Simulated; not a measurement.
# Ru5Yb, PBE: a self-consistent calculation at fixed positions

Program: an electronic-structure code (development build), plane waves with its own PAW datasets. The cell is a known structure type with other elements put in, then strained and with its atoms displaced. It was generated, and needn't be a real material.

## Input

Lengths are in Å, energies in eV and positions fractional. Keys for the starting density, mixing and convergence are left out.

```yaml
crystal:
  lattice:
    - [2.7792, 4.534779, 0.093378]
    - [-2.648575, 4.459363, 0.129268]
    - [-0.027902, 0.099931, 4.094168]
  atoms:
    - { symbol: Ru, position: [0.334399, 0.364648, 0.004999] }
    - { symbol: Ru, position: [0.69168, 0.667848, 0.960981] }
    - { symbol: Yb, position: [0.00341, 0.004365, 0.018988] }
    - { symbol: Ru, position: [0.526805, 0.520723, 0.494952] }
    - { symbol: Ru, position: [0.526833, 0.028166, 0.462777] }
    - { symbol: Ru, position: [0.934653, 0.531424, 0.501848] }
kpoints:
  mp_grid: { grid: [4, 4, 5], shift: [0.0, 0.5, 0.5] }
magnetization:
  spin_polarized: false
scf:
  occupations: { method: fermi_dirac }
  lower_state_search: "off"
hamiltonian:
  pseudopotentials: { kind: paw }
  xc: pbe
basis:
  ecutwfc: 420
```

## Result

- Free energy: -43185.3787 eV per cell, -7197.5631 eV per atom (its zero depends on the PAW datasets)
- Energy extrapolated to zero smearing: -43185.2009 eV per cell
- Valence electrons: 104
- k-points at the start of the run: 40
- Spin: not polarised

Electrons near each atom are the smooth valence density's integral over a sphere (radii in Å: Ru 1.40, Yb 1.40). The spheres may overlap, only waves up to 11 Å⁻¹ are summed, and the values aren't ionic charges.

| Atom | Electrons |
|---|---|
| Ru 1 | 15.29 |
| Ru 2 | 15.76 |
| Yb 3 | 22.06 |
| Ru 4 | 15.74 |
| Ru 5 | 15.44 |
| Ru 6 | 15.86 |

Long-wave Fourier components of the smooth valence density, as its integral over the cell times exp(-iG·r), in electrons:

| h k l | d, Å | Re | Im |
|---|---|---|---|
| 1 0 0 | 4.705 | -4.61 | 9.93 |
| 0 1 0 | 4.586 | -7.27 | 2.87 |
| 1 1 0 | 4.492 | -4.32 | -0.83 |
| 0 0 1 | 4.090 | 6.95 | -2.78 |
| 0 1 1 | 3.111 | 12.5 | -6.15 |
| 1 0 1 | 3.107 | 16.2 | -7.24 |
| 1 1 1 | 3.101 | 19.4 | 1.27 |
| 1 0 -1 | 3.067 | 20.4 | -7.11 |
| 0 1 -1 | 2.997 | 17.7 | 3.88 |
| 1 1 -1 | 2.952 | 13.5 | 4.46 |
| 1 -1 0 | 2.713 | 25.4 | -5.07 |
| 2 1 0 | 2.654 | 24.3 | -10.9 |
| 1 2 0 | 2.590 | 24.1 | 2.00 |
| 2 0 0 | 2.353 | 23.4 | 1.52 |

This state isn't known to be the ground state.
